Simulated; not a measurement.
# Cs2Ag6Se4, PBE: a self-consistent calculation at fixed positions

Program: an electronic-structure code (development build), plane waves with its own PAW datasets. The cell matches entry 1509996 of the Crystallography Open Database, at 1.043 times its volume per atom.

## Input

Lengths are in Å, energies in eV and positions fractional. Keys for the starting density, mixing and convergence are left out.

```yaml
crystal:
  lattice:
    - [0.0, 4.504023, 0.0]
    - [8.489795, -2.252012, 0.0]
    - [3.547033, 0.0, -8.517006]
  atoms:
    - { symbol: Cs, position: [0.1369, 0.2738, 0.9542] }
    - { symbol: Cs, position: [0.8631, 0.7262, 0.0458] }
    - { symbol: Ag, position: [0.5903, 0.1806, 0.3615] }
    - { symbol: Ag, position: [0.4097, 0.8194, 0.6385] }
    - { symbol: Se, position: [0.522, 0.044, 0.7704] }
    - { symbol: Se, position: [0.478, 0.956, 0.2296] }
    - { symbol: Ag, position: [0.0566, 0.1132, 0.6005] }
    - { symbol: Ag, position: [0.9434, 0.8868, 0.3995] }
    - { symbol: Se, position: [0.1945, 0.389, 0.3152] }
    - { symbol: Se, position: [0.8055, 0.611, 0.6848] }
    - { symbol: Ag, position: [0.6891, 0.3782, 0.5585] }
    - { symbol: Ag, position: [0.3109, 0.6218, 0.4415] }
kpoints:
  mp_grid: { grid: [4, 3, 2], shift: [0.5, 0.0, 0.5] }
magnetization:
  spin_polarized: false
scf:
  occupations: { method: fermi_dirac }
  lower_state_search: "off"
hamiltonian:
  pseudopotentials: { kind: paw }
  xc: pbe
basis:
  ecutwfc: 420
```

## Result

- Free energy: -78766.4694 eV per cell, -6563.8724 eV per atom (its zero depends on the PAW datasets)
- Energy extrapolated to zero smearing: -78766.4681 eV per cell
- Valence electrons: 196
- k-points at the start of the run: 12
- Spin: not polarised

Electrons near each atom are the smooth valence density's integral over a sphere (radii in Å: Cs 1.40, Ag 1.40, Se 1.40). The spheres may overlap, only waves up to 11 Å⁻¹ are summed, and the values aren't ionic charges.

| Atom | Electrons |
|---|---|
| Cs 1 | 6.70 |
| Cs 2 | 6.70 |
| Ag 3 | 17.98 |
| Ag 4 | 17.98 |
| Se 5 | 14.99 |
| Se 6 | 14.99 |
| Ag 7 | 18.00 |
| Ag 8 | 18.00 |
| Se 9 | 14.93 |
| Se 10 | 14.93 |
| Ag 11 | 17.98 |
| Ag 12 | 17.98 |

Long-wave Fourier components of the smooth valence density, as its integral over the cell times exp(-iG·r), in electrons:

| h k l | d, Å | Re | Im |
|---|---|---|---|
| 0 0 1 | 8.517 | -79.2 | 0.00 |
| 0 1 0 | 7.837 | 20.0 | 0.00 |
| 0 1 1 | 7.343 | -4.16 | 0.00 |
| 0 1 -1 | 4.904 | 10.8 | 0.00 |
| 0 1 2 | 4.546 | -9.94 | 0.00 |
| 1 0 0 | 4.329 | -19.0 | 0.00 |
| 1 -1 0 | 4.329 | -19.0 | 0.00 |
| 0 0 2 | 4.258 | -8.08 | 0.00 |
| 0 2 1 | 4.231 | 25.0 | 0.00 |
| 1 0 1 | 4.036 | -11.8 | 0.00 |
| 1 -1 -1 | 4.036 | -11.8 | 0.00 |
| 0 2 0 | 3.919 | 3.80 | 0.00 |
| 1 0 -1 | 3.704 | 17.3 | 0.00 |
| 1 -1 1 | 3.704 | 17.3 | 0.00 |

This state isn't known to be the ground state.
